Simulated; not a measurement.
# Ru4S8Se, r2SCAN: a self-consistent calculation at fixed positions

Program: an electronic-structure code (development build), plane waves with its own PAW datasets. The cell is a crystal's, with a point defect. It was generated, and needn't be a real material.

## Input

Lengths are in Å, energies in eV and positions fractional. Keys for the starting density, mixing and convergence are left out.

```yaml
crystal:
  lattice:
    - [6.881952, -0.091769, -0.027392]
    - [-0.091769, 6.898754, -0.103647]
    - [-0.027392, -0.103647, 6.894333]
  atoms:
    - { symbol: Ru, position: [0.010925, 0.017176, 0.984275] }
    - { symbol: Ru, position: [0.493472, 0.009922, 0.500292] }
    - { symbol: Ru, position: [0.517808, 0.505544, 0.006914] }
    - { symbol: Ru, position: [0.003202, 0.501502, 0.499926] }
    - { symbol: S, position: [0.618338, 0.639658, 0.640431] }
    - { symbol: S, position: [0.881909, 0.362112, 0.12524] }
    - { symbol: S, position: [0.139573, 0.856545, 0.379279] }
    - { symbol: S, position: [0.381205, 0.132809, 0.872753] }
    - { symbol: S, position: [0.37691, 0.358847, 0.368962] }
    - { symbol: S, position: [0.116847, 0.647196, 0.847715] }
    - { symbol: S, position: [0.875482, 0.114117, 0.634479] }
    - { symbol: S, position: [0.630143, 0.862439, 0.115491] }
    - { symbol: Se, position: [0.508823, 0.184159, 0.166862] }
kpoints:
  mp_grid: { grid: [3, 3, 3], shift: [0.0, 0.5, 0.5] }
magnetization:
  spin_polarized: false
scf:
  occupations: { method: fermi_dirac }
  lower_state_search: "off"
hamiltonian:
  pseudopotentials: { kind: paw }
  xc: r2scan
basis:
  ecutwfc: 500
```

## Result

- Free energy: -36274.1918 eV per cell, -2790.3224 eV per atom (its zero depends on the PAW datasets)
- Energy extrapolated to zero smearing: -36274.0008 eV per cell
- Valence electrons: 128
- k-points at the start of the run: 14
- Spin: not polarised

Electrons near each atom are the smooth valence density's integral over a sphere (radii in Å: Ru 1.40, S 1.32, Se 1.40). The spheres may overlap, only waves up to 11 Å⁻¹ are summed, and the values aren't ionic charges.

| Atom | Electrons |
|---|---|
| Ru 1 | 14.43 |
| Ru 2 | 14.55 |
| Ru 3 | 14.60 |
| Ru 4 | 14.40 |
| S 5 | 4.91 |
| S 6 | 4.97 |
| S 7 | 4.92 |
| S 8 | 5.21 |
| S 9 | 5.35 |
| S 10 | 4.92 |
| S 11 | 4.92 |
| S 12 | 5.10 |
| Se 13 | 15.52 |

Long-wave Fourier components of the smooth valence density, as its integral over the cell times exp(-iG·r), in electrons:

| h k l | d, Å | Re | Im |
|---|---|---|---|
| 0 1 0 | 6.895 | 6.61 | -14.1 |
| 0 0 1 | 6.892 | 7.29 | -10.4 |
| 1 0 0 | 6.880 | -14.6 | 0.49 |
| 0 1 -1 | 4.950 | 14.4 | -4.60 |
| 1 -1 0 | 4.937 | -6.06 | -13.8 |
| 1 0 -1 | 4.890 | -7.34 | -10.7 |
| 1 0 1 | 4.848 | -6.46 | 16.6 |
| 1 1 0 | 4.806 | -5.01 | 9.47 |
| 0 1 1 | 4.802 | -8.97 | -9.22 |
| 1 -1 1 | 4.043 | 25.5 | 1.19 |
| 1 1 -1 | 3.993 | 24.8 | -4.02 |
| 1 -1 -1 | 3.984 | 44.7 | -10.4 |
| 1 1 1 | 3.893 | 43.5 | 5.40 |
| 0 2 0 | 3.447 | 30.7 | -13.1 |

This state isn't known to be the ground state.
